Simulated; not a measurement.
# Ge3Lu, ωPBEh: a self-consistent calculation at fixed positions

Program: an electronic-structure code (development build), plane waves with its own PAW datasets. The cell is a known structure type with other elements put in, then strained and with its atoms displaced. It was generated, and needn't be a real material.

## Input

Lengths are in Å, energies in eV and positions fractional. Keys for the starting density, mixing and convergence are left out.

```yaml
crystal:
  lattice:
    - [4.163746, -0.003684, 0.002482]
    - [-0.003684, 4.156755, 0.001696]
    - [0.002482, 0.001696, 4.161319]
  atoms:
    - { symbol: Ge, position: [0.997739, 0.489767, 0.495419] }
    - { symbol: Ge, position: [0.499045, 0.029589, 0.506986] }
    - { symbol: Ge, position: [0.503561, 0.51595, 0.005265] }
    - { symbol: Lu, position: [0.990055, 0.984144, 0.001755] }
kpoints:
  mp_grid: { grid: [3, 3, 3], shift: [0, 0, 0] }
magnetization:
  spin_polarized: false
scf:
  occupations: { method: fermi_dirac, width: 0.1333 }
hamiltonian:
  pseudopotentials: { kind: paw }
  xc: wpbeh
basis:
  ecutwfc: 420
```

## Result

The hybrid ran on the mesh above. Its free energy and density were then corrected to a 4×4×4 mesh, by adding the change that a PBE run showed between the two meshes.

- Free energy: -27611.3845 eV per cell, -6902.8461 eV per atom (its zero depends on the PAW datasets)
- Valence electrons: 67
- k-points at the start of the run: 14
- Spin: not polarised

Electrons near each atom are the smooth valence density's integral over a sphere (radii in Å: Ge 1.40, Lu 1.40). The spheres may overlap, only waves up to 11 Å⁻¹ are summed, and the values aren't ionic charges.

| Atom | Electrons |
|---|---|
| Ge 1 | 12.97 |
| Ge 2 | 12.96 |
| Ge 3 | 12.97 |
| Lu 4 | 23.03 |

Long-wave Fourier components of the smooth valence density, as its integral over the cell times exp(-iG·r), in electrons:

| h k l | d, Å | Re | Im |
|---|---|---|---|
| 1 0 0 | 4.164 | 8.79 | 1.61 |
| 0 0 1 | 4.161 | 8.83 | -0.42 |
| 0 1 0 | 4.157 | 8.60 | 0.35 |
| 1 0 1 | 2.945 | 7.35 | 0.64 |
| 1 -1 0 | 2.944 | 7.50 | -1.23 |
| 0 1 1 | 2.942 | 7.58 | 5.84 |
| 1 0 -1 | 2.942 | 7.29 | 1.77 |
| 0 1 -1 | 2.940 | 7.35 | 4.21 |
| 1 1 0 | 2.939 | 7.23 | 2.54 |
| 1 -1 1 | 2.404 | 39.7 | 0.72 |
| 1 -1 -1 | 2.403 | 39.5 | 1.84 |
| 1 1 1 | 2.402 | 39.3 | -0.04 |
| 1 1 -1 | 2.399 | 39.5 | 1.07 |
| 2 0 0 | 2.082 | 35.4 | 1.58 |

This state isn't known to be the ground state.
